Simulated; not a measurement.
# Sr4Fe2F2O6, PBE: a self-consistent calculation at fixed positions

Program: an electronic-structure code (development build), plane waves with its own PAW datasets. The cell is a slab in vacuum. It was generated, and needn't be a real material.

## Input

Lengths are in Å, energies in eV and positions fractional. Keys for the starting density, mixing and convergence are left out.

```yaml
crystal:
  lattice:
    - [3.850242, 0.0, 0.0]
    - [-0.93217, -13.343867, 0.0]
    - [0.0, 0.0, 19.01748951]
  atoms:
    - { symbol: Sr, position: [0.737681, 0.119746, 0.45604579] }
    - { symbol: Sr, position: [0.218474, 0.871477, 0.54645189] }
    - { symbol: Sr, position: [0.725987, 0.391095, 0.4544975] }
    - { symbol: Sr, position: [0.222357, 0.596695, 0.55187967] }
    - { symbol: Fe, position: [0.221183, 0.273206, 0.55026831], spin: 4.0 }
    - { symbol: Fe, position: [0.736145, 0.728786, 0.45341156], spin: -4.0 }
    - { symbol: F, position: [0.219067, 0.064518, 0.55238623] }
    - { symbol: F, position: [0.742806, 0.933839, 0.45196601] }
    - { symbol: O, position: [0.245358, 0.245918, 0.45172801] }
    - { symbol: O, position: [0.721186, 0.238732, 0.54937224] }
    - { symbol: O, position: [0.725921, 0.752066, 0.54903475] }
    - { symbol: O, position: [0.258607, 0.757458, 0.45146856] }
    - { symbol: O, position: [0.204656, 0.42047, 0.553043] }
    - { symbol: O, position: [0.752713, 0.582236, 0.446957] }
kpoints:
  mp_grid: { grid: [5, 2, 1], shift: [0.0, 0.5, 0.0] }
magnetization:
  spin_polarized: true
scf:
  occupations: { method: fermi_dirac, width: 0.016 }
hamiltonian:
  pseudopotentials: { kind: paw }
  xc: pbe
efield:
  axis: 3
  dipole_correction: true
  amplitude: -0.133
basis:
  ecutwfc: 420
```

## Result

- Free energy: -28167.8400 eV per cell, -2011.9886 eV per atom (its zero depends on the PAW datasets)
- Energy extrapolated to zero smearing: -28167.8389 eV per cell
- Valence electrons: 122
- k-points at the start of the run: 5
- Spin: collinear
- Total spin moment of the cell: about 0.0 μB

Electrons near each atom are the smooth valence density's integral over a sphere (radii in Å: Sr 1.40, Fe 1.40, F 0.96, O 0.95). The spheres may overlap, only waves up to 11 Å⁻¹ are summed, and the values aren't ionic charges. The spin moments are the program's own, from other spheres that don't overlap.

| Atom | Electrons | Spin moment, μB |
|---|---|---|
| Sr 1 | 8.07 | 0.01 |
| Sr 2 | 8.10 | -0.01 |
| Sr 3 | 8.04 | -0.01 |
| Sr 4 | 8.06 | 0.01 |
| Fe 5 | 15.75 | 3.52 |
| Fe 6 | 15.93 | -3.44 |
| F 7 | 6.66 | 0.01 |
| F 8 | 6.66 | -0.01 |
| O 9 | 5.63 | 0.21 |
| O 10 | 5.64 | 0.30 |
| O 11 | 5.66 | -0.18 |
| O 12 | 5.65 | -0.28 |
| O 13 | 5.59 | 0.23 |
| O 14 | 5.54 | -0.25 |

Long-wave Fourier components of the smooth valence density, as its integral over the cell times exp(-iG·r), in electrons:

| h k l | d, Å | Re | Im |
|---|---|---|---|
| 0 0 1 | 19.017 | -115 | 1.13 |
| 0 1 0 | 13.344 | -2.71 | 0.01 |
| 0 1 1 | 10.923 | 8.56 | -0.34 |
| 0 1 -1 | 10.923 | -3.80 | 0.24 |
| 0 0 2 | 9.509 | 95.0 | -1.85 |
| 0 1 2 | 7.744 | -13.2 | 0.67 |
| 0 1 -2 | 7.744 | 10.2 | -0.36 |
| 0 2 0 | 6.672 | -31.3 | 0.25 |
| 0 0 3 | 6.339 | -66.4 | 1.93 |
| 0 2 1 | 6.296 | 27.5 | -0.24 |
| 0 2 -1 | 6.296 | 31.8 | -0.37 |
| 0 1 3 | 5.726 | 16.3 | -0.97 |
| 0 1 -3 | 5.726 | -15.5 | 0.31 |
| 0 2 2 | 5.462 | -21.1 | 0.30 |

This state isn't known to be the ground state.
